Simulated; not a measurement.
# Ni10Nd2, PBE: a self-consistent calculation at fixed positions

Program: an electronic-structure code (development build), plane waves with its own PAW datasets. The cell matches entry 1538619 of the Crystallography Open Database, at 1.040 times its volume per atom.

## Input

Lengths are in Å, energies in eV and positions fractional. Keys for the starting density, mixing and convergence are left out.

```yaml
crystal:
  lattice:
    - [5.0251625, 0.0, 4.08294453]
    - [-2.51258125, 4.35192243, 0.0]
    - [5.0251625, 0.0, -4.08294453]
  atoms:
    - { symbol: Ni, position: [0.16665, 0.6667, 0.16665], spin: 2.0 }
    - { symbol: Ni, position: [0.66665, 0.6667, 0.66665], spin: -2.0 }
    - { symbol: Ni, position: [0.3333, 0.3333, 0.3333], spin: 2.0 }
    - { symbol: Ni, position: [0.8333, 0.3333, 0.8333], spin: -2.0 }
    - { symbol: Ni, position: [0.0, 0.0, 0.5], spin: 2.0 }
    - { symbol: Ni, position: [0.5, 0.0, 0.0], spin: -2.0 }
    - { symbol: Ni, position: [0.0, 0.5, 0.5], spin: 2.0 }
    - { symbol: Ni, position: [0.5, 0.5, 0.0], spin: -2.0 }
    - { symbol: Ni, position: [0.25, 0.5, 0.75], spin: 2.0 }
    - { symbol: Ni, position: [0.75, 0.5, 0.25], spin: -2.0 }
    - { symbol: Nd, position: [0.0, 0.0, 0.0], spin: 3.0 }
    - { symbol: Nd, position: [0.5, 0.0, 0.5], spin: -3.0 }
kpoints:
  mp_grid: { grid: [3, 4, 3], shift: [0.5, 0.5, 0.5] }
magnetization:
  spin_polarized: true
scf:
  occupations: { method: fermi_dirac }
hamiltonian:
  pseudopotentials: { kind: paw }
  xc: pbe
basis:
  ecutwfc: 420
```

## Result

- Free energy: -73062.3323 eV per cell, -6088.5277 eV per atom (its zero depends on the PAW datasets)
- Energy extrapolated to zero smearing: -73062.0497 eV per cell
- Valence electrons: 208
- k-points at the start of the run: 18
- Spin: collinear

Electrons near each atom are the smooth valence density's integral over a sphere (radii in Å: Ni 1.38, Nd 1.40). The spheres may overlap, only waves up to 11 Å⁻¹ are summed, and the values aren't ionic charges. The spin moments are the program's own, from other spheres that don't overlap.

| Atom | Electrons | Spin moment, μB |
|---|---|---|
| Ni 1 | 17.70 | 0.37 |
| Ni 2 | 17.70 | 0.36 |
| Ni 3 | 17.70 | 0.37 |
| Ni 4 | 17.70 | 0.36 |
| Ni 5 | 17.75 | 0.42 |
| Ni 6 | 17.75 | 0.42 |
| Ni 7 | 17.75 | 0.43 |
| Ni 8 | 17.75 | 0.42 |
| Ni 9 | 17.75 | 0.43 |
| Ni 10 | 17.75 | 0.43 |
| Nd 11 | 11.57 | -3.13 |
| Nd 12 | 11.57 | -3.13 |

Long-wave Fourier components of the smooth valence density, as its integral over the cell times exp(-iG·r), in electrons:

| h k l | d, Å | Re | Im |
|---|---|---|---|
| 0 1 0 | 4.352 | -43.7 | 0.00 |
| 1 0 1 | 4.352 | -43.7 | -0.01 |
| 1 -1 1 | 4.352 | -43.7 | -0.01 |
| 1 0 -1 | 4.083 | -12.6 | 0.00 |
| 1 -1 -1 | 2.978 | 13.0 | 0.00 |
| 1 1 -1 | 2.978 | 13.0 | 0.00 |
| 2 0 0 | 2.978 | 13.0 | -0.01 |
| 2 -1 0 | 2.978 | 13.0 | -0.01 |
| 0 0 2 | 2.978 | 13.0 | -0.01 |
| 0 1 -2 | 2.978 | 13.0 | 0.01 |
| 1 1 1 | 2.513 | 34.6 | 0.02 |
| 1 -2 1 | 2.513 | 34.6 | 0.02 |
| 2 -1 2 | 2.513 | 34.6 | 0.03 |
| 0 2 0 | 2.176 | 52.3 | 0.00 |

This state isn't known to be the ground state. An open f shell has many self-consistent states, and a run often ends in a higher one.
